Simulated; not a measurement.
# Hg3Rh3As3, a composed functional: a self-consistent calculation at fixed positions

Program: an electronic-structure code (development build), plane waves with its own PAW datasets. The cell is a known structure type with other elements put in, at an estimated volume. It was generated, and needn't be a real material.

## Input

Lengths are in Å, energies in eV and positions fractional. Keys for the starting density, mixing and convergence are left out.

```yaml
crystal:
  lattice:
    - [7.123443, 0.0, 0.0]
    - [-3.561722, 6.169086, 0.0]
    - [0.0, 0.0, 4.081529]
  atoms:
    - { symbol: Hg, position: [0.58, 0.0, 0.5] }
    - { symbol: Hg, position: [0.42, 0.42, 0.5] }
    - { symbol: Hg, position: [0.0, 0.58, 0.5] }
    - { symbol: Rh, position: [0.255, 0.0, 0.0] }
    - { symbol: Rh, position: [0.745, 0.745, 0.0] }
    - { symbol: Rh, position: [0.0, 0.255, 0.0] }
    - { symbol: As, position: [0.0, 0.0, 0.5] }
    - { symbol: As, position: [0.3333, 0.6667, 0.0] }
    - { symbol: As, position: [0.6667, 0.3333, 0.0] }
kpoints:
  mp_grid: { grid: [3, 3, 5], shift: [0.0, 0.0, 0.5] }
magnetization:
  spin_polarized: false
scf:
  occupations: { method: cold, width: 0.1199 }
  lower_state_search: "off"
hamiltonian:
  pseudopotentials: { kind: paw }
  xc: { exchange: { slater: 0.36, rpbe: 0.64 }, correlation: vwn5 }
basis:
  ecutwfc: 420
```

## Result

- Free energy: -75085.7643 eV per cell, -8342.8627 eV per atom (its zero depends on the PAW datasets)
- Energy extrapolated to zero smearing: -75085.7730 eV per cell
- Valence electrons: 156
- k-points at the start of the run: 12
- Spin: not polarised

Electrons near each atom are the smooth valence density's integral over a sphere (radii in Å: Hg 1.40, Rh 1.40, As 1.40). The spheres may overlap, only waves up to 11 Å⁻¹ are summed, and the values aren't ionic charges.

| Atom | Electrons |
|---|---|
| Hg 1 | 18.56 |
| Hg 2 | 18.56 |
| Hg 3 | 18.56 |
| Rh 4 | 16.05 |
| Rh 5 | 16.05 |
| Rh 6 | 16.05 |
| As 7 | 13.93 |
| As 8 | 13.92 |
| As 9 | 13.92 |

Long-wave Fourier components of the smooth valence density, as its integral over the cell times exp(-iG·r), in electrons:

| h k l | d, Å | Re | Im |
|---|---|---|---|
| 0 1 0 | 6.169 | 0.87 | 0.00 |
| 1 0 0 | 6.169 | 0.87 | 0.00 |
| 1 -1 0 | 6.169 | 0.85 | 0.00 |
| 0 0 1 | 4.082 | 5.34 | 0.00 |
| 1 1 0 | 3.562 | 3.01 | 0.49 |
| 2 -1 0 | 3.562 | 3.01 | -0.49 |
| 1 -2 0 | 3.562 | 3.01 | 0.49 |
| 1 0 1 | 3.404 | -0.19 | 0.00 |
| 1 0 -1 | 3.404 | -0.19 | 0.00 |
| 0 1 1 | 3.404 | -0.19 | 0.00 |
| 0 1 -1 | 3.404 | -0.19 | 0.00 |
| 1 -1 1 | 3.404 | -0.20 | 0.00 |
| 1 -1 -1 | 3.404 | -0.20 | 0.00 |
| 0 2 0 | 3.084 | 15.5 | 0.00 |

This state isn't known to be the ground state.
